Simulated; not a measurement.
# CoGa15P16, r2SCAN +U: a self-consistent calculation at fixed positions

Program: an electronic-structure code (development build), plane waves with its own PAW datasets. The cell is a crystal's, with a point defect. It was generated, and needn't be a real material.

## Input

Lengths are in Å, energies in eV and positions fractional. Keys for the starting density, mixing and convergence are left out.

```yaml
crystal:
  lattice:
    - [-5.45904852, 5.45904852, 5.45904852]
    - [5.45904852, -5.45904852, 5.45904852]
    - [5.45904852, 5.45904852, -5.45904852]
  atoms:
    - { symbol: Co, position: [0.0, 0.0, 0.0], spin: 4.0 }
    - { symbol: Ga, position: [0.0, 0.25, 0.75] }
    - { symbol: Ga, position: [0.0, 0.5, 0.5] }
    - { symbol: Ga, position: [0.0, 0.75, 0.25] }
    - { symbol: Ga, position: [0.25, 0.0, 0.75] }
    - { symbol: Ga, position: [0.25, 0.25, 0.5] }
    - { symbol: Ga, position: [0.25, 0.5, 0.25] }
    - { symbol: Ga, position: [0.25, 0.75, 0.0] }
    - { symbol: Ga, position: [0.5, 0.0, 0.5] }
    - { symbol: Ga, position: [0.5, 0.25, 0.25] }
    - { symbol: Ga, position: [0.5, 0.5, 0.0] }
    - { symbol: Ga, position: [0.5, 0.75, 0.75] }
    - { symbol: Ga, position: [0.75, 0.0, 0.25] }
    - { symbol: Ga, position: [0.75, 0.25, 0.0] }
    - { symbol: Ga, position: [0.75, 0.5, 0.75] }
    - { symbol: Ga, position: [0.75, 0.75, 0.5] }
    - { symbol: P, position: [0.25, 0.25, 0.25] }
    - { symbol: P, position: [0.25, 0.5, 0.0] }
    - { symbol: P, position: [0.25, 0.75, 0.75] }
    - { symbol: P, position: [0.25, 0.0, 0.5] }
    - { symbol: P, position: [0.5, 0.25, 0.0] }
    - { symbol: P, position: [0.5, 0.5, 0.75] }
    - { symbol: P, position: [0.5, 0.75, 0.5] }
    - { symbol: P, position: [0.5, 0.0, 0.25] }
    - { symbol: P, position: [0.75, 0.25, 0.75] }
    - { symbol: P, position: [0.75, 0.5, 0.5] }
    - { symbol: P, position: [0.75, 0.75, 0.25] }
    - { symbol: P, position: [0.75, 0.0, 0.0] }
    - { symbol: P, position: [0.0, 0.25, 0.5] }
    - { symbol: P, position: [0.0, 0.5, 0.25] }
    - { symbol: P, position: [0.0, 0.75, 0.0] }
    - { symbol: P, position: [0.0, 0.0, 0.75] }
kpoints:
  mp_grid: { grid: [3, 3, 3], shift: [0.0, 0.0, 0.0] }
magnetization:
  spin_polarized: true
scf:
  occupations: { method: gaussian, width: 0.0227 }
hamiltonian:
  pseudopotentials: { kind: paw }
  xc: r2scan
  hubbard:
    projectors: all-electron-ortho-atomic
    sites: [{ species: Co, l: d, u_eff: 2.26 }]
basis:
  ecutwfc: 500
```

## Result

- Free energy: -74146.3422 eV per cell, -2317.0732 eV per atom (its zero depends on the PAW datasets)
- Energy extrapolated to zero smearing: -74146.3411 eV per cell
- Valence electrons: 292
- k-points at the start of the run: 4
- Spin: collinear

Electrons near each atom are the smooth valence density's integral over a sphere (radii in Å: Co 1.39, Ga 1.40, P 1.39). The spheres may overlap, only waves up to 11 Å⁻¹ are summed, and the values aren't ionic charges. The spin moments are the program's own, from other spheres that don't overlap.

| Atom | Electrons | Spin moment, μB |
|---|---|---|
| Co 1 | 16.48 | 2.36 |
| Ga 2 | 12.33 | 0.00 |
| Ga 3 | 12.34 | 0.00 |
| Ga 4 | 12.33 | 0.00 |
| Ga 5 | 12.33 | 0.00 |
| Ga 6 | 12.33 | 0.00 |
| Ga 7 | 12.33 | 0.00 |
| Ga 8 | 12.33 | 0.00 |
| Ga 9 | 12.34 | 0.00 |
| Ga 10 | 12.33 | 0.00 |
| Ga 11 | 12.34 | 0.00 |
| Ga 12 | 12.33 | 0.00 |
| Ga 13 | 12.33 | 0.00 |
| Ga 14 | 12.33 | 0.00 |
| Ga 15 | 12.33 | 0.00 |
| Ga 16 | 12.33 | 0.00 |
| P 17 | 4.66 | 0.00 |
| P 18 | 4.67 | 0.01 |
| P 19 | 4.67 | 0.01 |
| P 20 | 4.67 | 0.01 |
| P 21 | 4.67 | 0.01 |
| P 22 | 4.67 | 0.01 |
| P 23 | 4.67 | 0.01 |
| P 24 | 4.67 | 0.01 |
| P 25 | 4.67 | 0.01 |
| P 26 | 4.67 | 0.01 |
| P 27 | 4.67 | 0.01 |
| P 28 | 4.66 | 0.00 |
| P 29 | 4.67 | 0.01 |
| P 30 | 4.67 | 0.01 |
| P 31 | 4.66 | 0.00 |
| P 32 | 4.66 | 0.00 |

Eigenvalues of the Hubbard occupation matrices (spin up; spin down):

- Co 1 3d: 0.98 0.98 0.98 0.99 0.99; 0.18 0.18 0.18 0.97 0.97

Long-wave Fourier components of the smooth valence density, as its integral over the cell times exp(-iG·r), in electrons:

| h k l | d, Å | Re | Im |
|---|---|---|---|
| 0 0 1 | 7.720 | 4.02 | 0.00 |
| 0 1 0 | 7.720 | 4.02 | 0.00 |
| 0 1 -1 | 7.720 | 4.02 | 0.00 |
| 1 0 0 | 7.720 | 4.02 | 0.00 |
| 1 0 -1 | 7.720 | 4.02 | 0.00 |
| 1 -1 0 | 7.720 | 4.02 | 0.00 |
| 1 1 -1 | 5.459 | 3.89 | 0.00 |
| 1 -1 1 | 5.459 | 3.89 | 0.00 |
| 1 -1 -1 | 5.459 | 3.89 | 0.00 |
| 0 1 1 | 4.457 | 3.82 | 0.06 |
| 0 1 -2 | 4.457 | 3.82 | 0.06 |
| 0 2 -1 | 4.457 | 3.82 | -0.06 |
| 1 0 1 | 4.457 | 3.82 | 0.06 |
| 1 0 -2 | 4.457 | 3.82 | 0.06 |

This state isn't known to be the ground state.
